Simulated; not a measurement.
# CuHoO2, PBE: a self-consistent calculation at fixed positions

Program: an electronic-structure code (development build), plane waves with its own PAW datasets. The cell is a known structure type with other elements put in, then strained and with its atoms displaced. It was generated, and needn't be a real material.

## Input

Lengths are in Å, energies in eV and positions fractional. Keys for the starting density, mixing and convergence are left out.

```yaml
crystal:
  lattice:
    - [1.755703, 3.065881, -0.014417]
    - [-1.727916, 3.049837, 0.030733]
    - [-0.080035, -2.023807, 5.610077]
  atoms:
    - { symbol: Cu, position: [0.064327, 0.972603, 0.972533] }
    - { symbol: Ho, position: [0.50999, 0.516524, 0.518039] }
    - { symbol: O, position: [0.100764, 0.10144, 0.317772] }
    - { symbol: O, position: [0.869355, 0.847714, 0.667484] }
kpoints:
  mp_grid: { grid: [6, 6, 3], shift: [0.0, 0.5, 0.0] }
magnetization:
  spin_polarized: false
scf:
  occupations: { method: fermi_dirac }
  lower_state_search: "off"
hamiltonian:
  pseudopotentials: { kind: paw }
  xc: pbe
basis:
  ecutwfc: 420
```

## Result

- Free energy: -19079.8176 eV per cell, -4769.9544 eV per atom (its zero depends on the PAW datasets)
- Energy extrapolated to zero smearing: -19079.5058 eV per cell
- Valence electrons: 52
- k-points at the start of the run: 54
- Spin: not polarised

Electrons near each atom are the smooth valence density's integral over a sphere (radii in Å: Cu 1.40, Ho 1.40, O 0.95). The spheres may overlap, only waves up to 11 Å⁻¹ are summed, and the values aren't ionic charges.

| Atom | Electrons |
|---|---|
| Cu 1 | 18.94 |
| Ho 2 | 19.28 |
| O 3 | 5.66 |
| O 4 | 5.83 |

Long-wave Fourier components of the smooth valence density, as its integral over the cell times exp(-iG·r), in electrons:

| h k l | d, Å | Re | Im |
|---|---|---|---|
| 0 0 1 | 5.614 | -5.87 | 4.74 |
| 1 1 -1 | 3.006 | 7.48 | -3.39 |
| 0 1 0 | 2.980 | 7.01 | 4.89 |
| 1 0 0 | 2.980 | 6.51 | -4.19 |
| 1 1 0 | 2.879 | 27.2 | -5.33 |
| 1 0 -1 | 2.876 | 27.3 | -6.96 |
| 0 1 -1 | 2.816 | 29.8 | 0.44 |
| 0 0 2 | 2.807 | 20.9 | 1.41 |
| 0 1 1 | 2.480 | 16.6 | 0.42 |
| 1 1 -2 | 2.468 | 16.3 | -7.51 |
| 1 0 1 | 2.441 | 17.0 | -6.01 |
| 1 0 -2 | 2.279 | -8.55 | -10.4 |
| 1 1 1 | 2.270 | -4.07 | 0.33 |
| 0 1 -2 | 2.219 | -5.21 | -3.94 |

This state isn't known to be the ground state.
